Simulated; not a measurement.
# I4Tl2Ag2, a composed functional: a self-consistent calculation at fixed positions

Program: an electronic-structure code (development build), plane waves with its own PAW datasets. The cell is strained, with displaced atoms. It was generated, and needn't be a real material.

## Input

Lengths are in Å, energies in eV and positions fractional. Keys for the starting density, mixing and convergence are left out.

```yaml
crystal:
  lattice:
    - [-4.258236, 4.258994, 3.911381]
    - [4.257758, -4.259053, 3.910924]
    - [4.259, 4.259817, -3.911444]
  atoms:
    - { symbol: I, position: [0.657677, 0.202145, 0.904986] }
    - { symbol: I, position: [0.158904, 0.314085, 0.504107] }
    - { symbol: I, position: [0.352527, 0.846108, 0.158236] }
    - { symbol: I, position: [0.861836, 0.723843, 0.523411] }
    - { symbol: Tl, position: [0.239551, 0.259593, 0.002662] }
    - { symbol: Tl, position: [0.749331, 0.744308, 0.994433] }
    - { symbol: Ag, position: [0.225407, 0.706093, 0.476485] }
    - { symbol: Ag, position: [0.733302, 0.258314, 0.477933] }
kpoints:
  mp_grid: { grid: [3, 3, 3], shift: [0.5, 0.5, 0.5] }
magnetization:
  spin_polarized: false
scf:
  occupations: { method: fermi_dirac, width: 0.036 }
  lower_state_search: "off"
hamiltonian:
  pseudopotentials: { kind: paw }
  xc: { exchange: r2scan, correlation: pbe }
basis:
  ecutwfc: 500
```

## Result

- Free energy: -68234.9139 eV per cell, -8529.3642 eV per atom (its zero depends on the PAW datasets)
- Energy extrapolated to zero smearing: -68234.9139 eV per cell
- Valence electrons: 132
- k-points at the start of the run: 14
- Spin: not polarised

Electrons near each atom are the smooth valence density's integral over a sphere (radii in Å: I 1.40, Tl 1.40, Ag 1.40). The spheres may overlap, only waves up to 11 Å⁻¹ are summed, and the values aren't ionic charges.

| Atom | Electrons |
|---|---|
| I 1 | 15.08 |
| I 2 | 15.13 |
| I 3 | 15.12 |
| I 4 | 15.11 |
| Tl 5 | 11.11 |
| Tl 6 | 11.10 |
| Ag 7 | 17.94 |
| Ag 8 | 17.94 |

Long-wave Fourier components of the smooth valence density, as its integral over the cell times exp(-iG·r), in electrons:

| h k l | d, Å | Re | Im |
|---|---|---|---|
| 0 0 1 | 6.024 | -21.1 | -6.16 |
| 1 -1 0 | 6.022 | -23.3 | -2.11 |
| 0 1 -1 | 5.762 | 4.88 | -1.00 |
| 1 0 0 | 5.762 | 2.02 | -0.44 |
| 1 0 -1 | 5.761 | -10.1 | 0.62 |
| 0 1 0 | 5.761 | -1.96 | -1.59 |
| 1 -1 1 | 4.259 | 19.0 | 7.51 |
| 1 -1 -1 | 4.258 | 11.8 | -11.9 |
| 1 1 -1 | 3.911 | 0.97 | -5.05 |
| 0 1 -2 | 3.425 | -32.8 | -4.72 |
| 1 0 1 | 3.425 | -36.5 | 7.04 |
| 1 0 -2 | 3.425 | 30.2 | 7.85 |
| 2 -1 0 | 3.425 | 42.9 | 1.72 |
| 1 -2 1 | 3.425 | 22.5 | 2.13 |

This state isn't known to be the ground state.
